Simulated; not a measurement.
# Ge5Eu, a composed functional: a self-consistent calculation at fixed positions

Program: an electronic-structure code (development build), plane waves with its own PAW datasets. The cell is a known structure type with other elements put in, at an estimated volume. It was generated, and needn't be a real material.

## Input

Lengths are in Å, energies in eV and positions fractional. Keys for the starting density, mixing and convergence are left out.

```yaml
crystal:
  lattice:
    - [5.46960576, 0.0, 0.0]
    - [-2.73480288, 4.73682044, 0.0]
    - [0.0, 0.0, 4.487706]
  atoms:
    - { symbol: Ge, position: [0.3333, 0.6667, 0.0] }
    - { symbol: Ge, position: [0.6666, 0.3333, 0.0] }
    - { symbol: Eu, position: [0.0, 0.0, 0.0] }
    - { symbol: Ge, position: [0.5, 0.0, 0.5] }
    - { symbol: Ge, position: [0.5, 0.5, 0.5] }
    - { symbol: Ge, position: [0.0, 0.5, 0.5] }
kpoints:
  mp_grid: { grid: [4, 4, 4], shift: [0.0, 0.0, 0.5] }
magnetization:
  spin_polarized: false
scf:
  occupations: { method: fermi_dirac }
  lower_state_search: "off"
hamiltonian:
  pseudopotentials: { kind: paw }
  xc: { exchange: rpw86, correlation: none }
basis:
  ecutwfc: 420
```

## Result

- Free energy: -30141.2353 eV per cell, -5023.5392 eV per atom (its zero depends on the PAW datasets)
- Energy extrapolated to zero smearing: -30141.0416 eV per cell
- Valence electrons: 87
- k-points at the start of the run: 14
- Spin: not polarised

Electrons near each atom are the smooth valence density's integral over a sphere (radii in Å: Ge 1.40, Eu 1.40). The spheres may overlap, only waves up to 11 Å⁻¹ are summed, and the values aren't ionic charges.

| Atom | Electrons |
|---|---|
| Ge 1 | 13.09 |
| Ge 2 | 13.09 |
| Eu 3 | 14.84 |
| Ge 4 | 13.05 |
| Ge 5 | 13.04 |
| Ge 6 | 13.04 |

Long-wave Fourier components of the smooth valence density, as its integral over the cell times exp(-iG·r), in electrons:

| h k l | d, Å | Re | Im |
|---|---|---|---|
| 0 1 0 | 4.737 | -10.6 | 0.00 |
| 1 0 0 | 4.737 | -10.6 | 0.00 |
| 1 -1 0 | 4.737 | -10.6 | 0.00 |
| 0 0 1 | 4.488 | 1.19 | 0.00 |
| 0 1 1 | 3.258 | 10.3 | 0.00 |
| 0 1 -1 | 3.258 | 10.3 | 0.00 |
| 1 0 1 | 3.258 | 10.3 | 0.00 |
| 1 0 -1 | 3.258 | 10.3 | 0.00 |
| 1 -1 1 | 3.258 | 10.3 | 0.00 |
| 1 -1 -1 | 3.258 | 10.3 | 0.00 |
| 1 1 0 | 2.735 | 17.8 | 0.01 |
| 1 -2 0 | 2.735 | 17.8 | 0.01 |
| 2 -1 0 | 2.735 | 17.8 | 0.01 |
| 0 2 0 | 2.368 | 24.1 | 0.00 |

A later search on this cell and these settings reached a state 12 meV per atom lower, so the state above isn't the ground state.
